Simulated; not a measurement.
# Y2Sb2O8, r2SCAN: a self-consistent calculation at fixed positions

Program: an electronic-structure code (development build), plane waves with its own PAW datasets. The cell is disordered. It was generated, and needn't be a real material.

## Input

Lengths are in Å, energies in eV and positions fractional. Keys for the starting density, mixing and convergence are left out.

```yaml
crystal:
  lattice:
    - [5.983388, -0.367121, -0.936936]
    - [-0.854535, 4.887185, 0.353032]
    - [-0.267817, -1.623893, 5.812093]
  atoms:
    - { symbol: "Y", position: [0.253931, 0.556628, 0.140958] }
    - { symbol: "Y", position: [0.838161, 0.926137, 0.136173] }
    - { symbol: Sb, position: [0.832665, 0.491836, 0.445442] }
    - { symbol: Sb, position: [0.500226, 0.649429, 0.656192] }
    - { symbol: O, position: [0.278052, 0.202204, 0.416754] }
    - { symbol: O, position: [0.155742, 0.684039, 0.738956] }
    - { symbol: O, position: [0.448077, 0.102494, 0.166131] }
    - { symbol: O, position: [0.073434, 0.240543, 0.680515] }
    - { symbol: O, position: [0.185885, 0.023214, 0.926298] }
    - { symbol: O, position: [0.603585, 0.076027, 0.510144] }
    - { symbol: O, position: [0.283674, 0.028023, 0.657624] }
    - { symbol: O, position: [0.493869, 0.257964, 0.920811] }
kpoints:
  mp_grid: { grid: [3, 4, 3], shift: [0.5, 0.5, 0.0] }
magnetization:
  spin_polarized: false
scf:
  occupations: { method: fermi_dirac }
  lower_state_search: "off"
hamiltonian:
  pseudopotentials: { kind: paw }
  xc: r2scan
basis:
  ecutwfc: 500
```

## Result

- Free energy: -25240.4666 eV per cell, -2103.3722 eV per atom (its zero depends on the PAW datasets)
- Energy extrapolated to zero smearing: -25240.3411 eV per cell
- Valence electrons: 100
- k-points at the start of the run: 18
- Spin: not polarised

Electrons near each atom are the smooth valence density's integral over a sphere (radii in Å: Y 1.40, Sb 1.40, O 0.95). The spheres may overlap, only waves up to 11 Å⁻¹ are summed, and the values aren't ionic charges.

| Atom | Electrons |
|---|---|
| Y 1 | 8.66 |
| Y 2 | 8.73 |
| Sb 3 | 13.07 |
| Sb 4 | 13.03 |
| O 5 | 5.46 |
| O 6 | 5.54 |
| O 7 | 5.40 |
| O 8 | 5.38 |
| O 9 | 5.48 |
| O 10 | 5.45 |
| O 11 | 5.35 |
| O 12 | 5.40 |

Long-wave Fourier components of the smooth valence density, as its integral over the cell times exp(-iG·r), in electrons:

| h k l | d, Å | Re | Im |
|---|---|---|---|
| 0 0 1 | 5.771 | -11.5 | 6.29 |
| 1 0 0 | 5.730 | -9.16 | -11.7 |
| 0 1 0 | 4.686 | 0.04 | -3.45 |
| 1 0 -1 | 4.639 | -9.44 | -4.86 |
| 1 -1 0 | 4.265 | 1.39 | -6.49 |
| 0 1 -1 | 4.162 | 16.3 | 2.27 |
| 1 0 1 | 3.663 | 11.3 | -12.9 |
| 1 -1 1 | 3.510 | 3.48 | 4.02 |
| 1 -1 -1 | 3.356 | 7.69 | -1.74 |
| 0 1 1 | 3.272 | 5.44 | 0.38 |
| 1 1 -1 | 3.241 | -6.53 | 9.92 |
| 1 1 0 | 3.210 | -6.76 | -4.42 |
| 0 0 2 | 2.885 | 2.29 | -13.1 |
| 2 0 0 | 2.865 | -3.97 | 3.28 |

This state isn't known to be the ground state.
